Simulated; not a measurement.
# Ir2Mo2, HSE06: a self-consistent calculation at fixed positions

Program: an electronic-structure code (development build), plane waves with its own PAW datasets. The cell is strained, with displaced atoms. It was generated, and needn't be a real material.

## Input

Lengths are in Å, energies in eV and positions fractional. Keys for the starting density, mixing and convergence are left out.

```yaml
crystal:
  lattice:
    - [4.340729, -0.030743, -0.077463]
    - [-0.019103, 2.868391, -0.032827]
    - [-0.084021, -0.057303, 4.929483]
  atoms:
    - { symbol: Ir, position: [0.274176, 0.517233, 0.664306] }
    - { symbol: Ir, position: [0.757559, 0.508079, 0.366488] }
    - { symbol: Mo, position: [0.203371, 0.937411, 0.19612] }
    - { symbol: Mo, position: [0.773706, 0.990472, 0.846376] }
kpoints:
  mp_grid: { grid: [3, 4, 2], shift: [0, 0, 0] }
magnetization:
  spin_polarized: false
scf:
  occupations: { method: fermi_dirac }
hamiltonian:
  pseudopotentials: { kind: paw }
  xc: hse06
basis:
  ecutwfc: 420
```

## Result

The hybrid ran on the mesh above. Its free energy and density were then corrected to a 4×6×4 mesh, by adding the change that a PBE run showed between the two meshes.

- Free energy: -33790.0711 eV per cell, -8447.5178 eV per atom (its zero depends on the PAW datasets)
- Valence electrons: 62
- k-points at the start of the run: 14
- Spin: not polarised

Electrons near each atom are the smooth valence density's integral over a sphere (radii in Å: Ir 1.40, Mo 1.40). The spheres may overlap, only waves up to 11 Å⁻¹ are summed, and the values aren't ionic charges.

| Atom | Electrons |
|---|---|
| Ir 1 | 16.24 |
| Ir 2 | 16.30 |
| Mo 3 | 12.88 |
| Mo 4 | 12.77 |

Long-wave Fourier components of the smooth valence density, as its integral over the cell times exp(-iG·r), in electrons:

| h k l | d, Å | Re | Im |
|---|---|---|---|
| 0 0 1 | 4.926 | -6.36 | 0.25 |
| 1 0 0 | 4.338 | 3.18 | 0.45 |
| 1 0 -1 | 3.314 | -0.79 | 3.43 |
| 1 0 1 | 3.201 | 4.78 | -2.69 |
| 0 1 0 | 2.868 | -4.89 | 4.80 |
| 0 1 -1 | 2.504 | 13.4 | 1.47 |
| 0 0 2 | 2.463 | -11.4 | 2.76 |
| 0 1 1 | 2.453 | 15.9 | -0.90 |
| 1 -1 0 | 2.408 | 1.04 | -0.11 |
| 1 1 0 | 2.377 | 5.39 | 1.07 |
| 1 0 -2 | 2.175 | 18.8 | 3.35 |
| 1 1 -1 | 2.174 | 18.9 | 3.37 |
| 2 0 0 | 2.169 | -21.3 | 1.29 |
| 1 -1 1 | 2.164 | -18.6 | 3.63 |

This state isn't known to be the ground state.
